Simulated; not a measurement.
# Cu2S2Ru2O2, PBE: a self-consistent calculation at fixed positions

Program: an electronic-structure code (development build), plane waves with its own PAW datasets. The cell is a known structure type with other elements put in, then strained and with its atoms displaced. It was generated, and needn't be a real material.

## Input

Lengths are in Å, energies in eV and positions fractional. Keys for the starting density, mixing and convergence are left out.

```yaml
crystal:
  lattice:
    - [3.803186, -0.001446, 0.021098]
    - [-0.001446, 3.774553, 0.016659]
    - [0.047724, 0.037683, 8.444772]
  atoms:
    - { symbol: Cu, position: [0.732506, 0.250918, 0.496878] }
    - { symbol: Cu, position: [0.247458, 0.782686, 0.506258] }
    - { symbol: S, position: [0.252583, 0.235102, 0.343105] }
    - { symbol: S, position: [0.757524, 0.769154, 0.635203] }
    - { symbol: Ru, position: [0.239367, 0.722939, 0.012694] }
    - { symbol: Ru, position: [0.77232, 0.225462, 0.011713] }
    - { symbol: O, position: [0.250028, 0.229616, 0.930482] }
    - { symbol: O, position: [0.792858, 0.767959, 0.088444] }
kpoints:
  mp_grid: { grid: [5, 5, 2], shift: [0.5, 0.5, 0.5] }
magnetization:
  spin_polarized: false
scf:
  occupations: { method: fermi_dirac }
  lower_state_search: "off"
hamiltonian:
  pseudopotentials: { kind: paw }
  xc: pbe
basis:
  ecutwfc: 420
```

## Result

- Free energy: -27940.2024 eV per cell, -3492.5253 eV per atom (its zero depends on the PAW datasets)
- Energy extrapolated to zero smearing: -27940.0712 eV per cell
- Valence electrons: 94
- k-points at the start of the run: 25
- Spin: not polarised

Electrons near each atom are the smooth valence density's integral over a sphere (radii in Å: Cu 1.40, S 1.32, Ru 1.40, O 0.95). The spheres may overlap, only waves up to 11 Å⁻¹ are summed, and the values aren't ionic charges.

| Atom | Electrons |
|---|---|
| Cu 1 | 19.04 |
| Cu 2 | 19.09 |
| S 3 | 5.41 |
| S 4 | 5.58 |
| Ru 5 | 15.74 |
| Ru 6 | 15.72 |
| O 7 | 5.73 |
| O 8 | 5.84 |

Long-wave Fourier components of the smooth valence density, as its integral over the cell times exp(-iG·r), in electrons:

| h k l | d, Å | Re | Im |
|---|---|---|---|
| 0 0 1 | 8.444 | -3.37 | -2.96 |
| 0 0 2 | 4.222 | 59.8 | -5.27 |
| 1 0 0 | 3.803 | 2.34 | -0.38 |
| 0 1 0 | 3.774 | 4.92 | -0.38 |
| 1 0 1 | 3.482 | 4.86 | -1.40 |
| 0 1 1 | 3.457 | -4.04 | -0.13 |
| 1 0 -1 | 3.453 | 4.51 | -0.16 |
| 0 1 -1 | 3.434 | -1.29 | -0.51 |
| 1 0 2 | 2.842 | 10.7 | -1.89 |
| 0 1 2 | 2.826 | 16.2 | -0.84 |
| 0 0 3 | 2.815 | -5.90 | -2.50 |
| 1 0 -2 | 2.810 | -8.39 | 1.07 |
| 0 1 -2 | 2.802 | -9.89 | -0.37 |
| 1 -1 0 | 2.680 | -31.8 | -2.42 |

This state isn't known to be the ground state.
